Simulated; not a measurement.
# Pd4Cd4Sr4, PBE: a self-consistent calculation at fixed positions

Program: an electronic-structure code (development build), plane waves with its own PAW datasets. The cell is a known structure type with other elements put in, then strained and with its atoms displaced. It was generated, and needn't be a real material.

## Input

Lengths are in Å, energies in eV and positions fractional. Keys for the starting density, mixing and convergence are left out.

```yaml
crystal:
  lattice:
    - [7.401448, 0.05863, -0.085399]
    - [0.034656, 4.37699, 0.037888]
    - [-0.097389, 0.073098, 8.420244]
  atoms:
    - { symbol: Pd, position: [0.276114, 0.253205, 0.384493] }
    - { symbol: Pd, position: [0.233341, 0.745994, 0.881949] }
    - { symbol: Pd, position: [0.765343, 0.259689, 0.124917] }
    - { symbol: Pd, position: [0.7307, 0.758049, 0.627718] }
    - { symbol: Cd, position: [0.146919, 0.254538, 0.069619] }
    - { symbol: Cd, position: [0.364829, 0.755319, 0.568487] }
    - { symbol: Cd, position: [0.639617, 0.247134, 0.433219] }
    - { symbol: Cd, position: [0.857118, 0.765681, 0.933374] }
    - { symbol: Sr, position: [0.029099, 0.255954, 0.673857] }
    - { symbol: Sr, position: [0.467372, 0.755689, 0.181802] }
    - { symbol: Sr, position: [0.540304, 0.24741, 0.82] }
    - { symbol: Sr, position: [0.969281, 0.770112, 0.315455] }
kpoints:
  mp_grid: { grid: [3, 4, 2], shift: [0.5, 0.0, 0.0] }
magnetization:
  spin_polarized: false
scf:
  occupations: { method: fermi_dirac }
  lower_state_search: "off"
hamiltonian:
  pseudopotentials: { kind: paw }
  xc: pbe
basis:
  ecutwfc: 420
```

## Result

- Free energy: -75092.3251 eV per cell, -6257.6938 eV per atom (its zero depends on the PAW datasets)
- Energy extrapolated to zero smearing: -75092.2524 eV per cell
- Valence electrons: 192
- k-points at the start of the run: 14
- Spin: not polarised

Electrons near each atom are the smooth valence density's integral over a sphere (radii in Å: Pd 1.40, Cd 1.40, Sr 1.40). The spheres may overlap, only waves up to 11 Å⁻¹ are summed, and the values aren't ionic charges.

| Atom | Electrons |
|---|---|
| Pd 1 | 17.35 |
| Pd 2 | 17.31 |
| Pd 3 | 17.33 |
| Pd 4 | 17.36 |
| Cd 5 | 18.85 |
| Cd 6 | 18.88 |
| Cd 7 | 18.88 |
| Cd 8 | 18.87 |
| Sr 9 | 8.11 |
| Sr 10 | 8.12 |
| Sr 11 | 8.13 |
| Sr 12 | 8.11 |

Long-wave Fourier components of the smooth valence density, as its integral over the cell times exp(-iG·r), in electrons:

| h k l | d, Å | Re | Im |
|---|---|---|---|
| 0 0 1 | 8.418 | -0.17 | -0.02 |
| 1 0 0 | 7.399 | -2.62 | 0.65 |
| 1 0 -1 | 5.623 | 34.4 | 0.05 |
| 1 0 1 | 5.494 | 32.3 | 0.01 |
| 0 1 0 | 4.376 | 2.11 | -0.12 |
| 0 0 2 | 4.209 | 28.4 | -1.22 |
| 0 1 1 | 3.911 | -43.3 | 2.60 |
| 0 1 -1 | 3.855 | 41.2 | 0.66 |
| 1 1 0 | 3.794 | -0.01 | 2.53 |
| 1 -1 0 | 3.740 | 0.47 | 1.47 |
| 2 0 0 | 3.700 | -43.6 | 0.83 |
| 1 0 -2 | 3.696 | -14.9 | -2.35 |
| 1 0 2 | 3.622 | 13.2 | -3.49 |
| 1 1 1 | 3.463 | -1.74 | 0.10 |

This state isn't known to be the ground state.
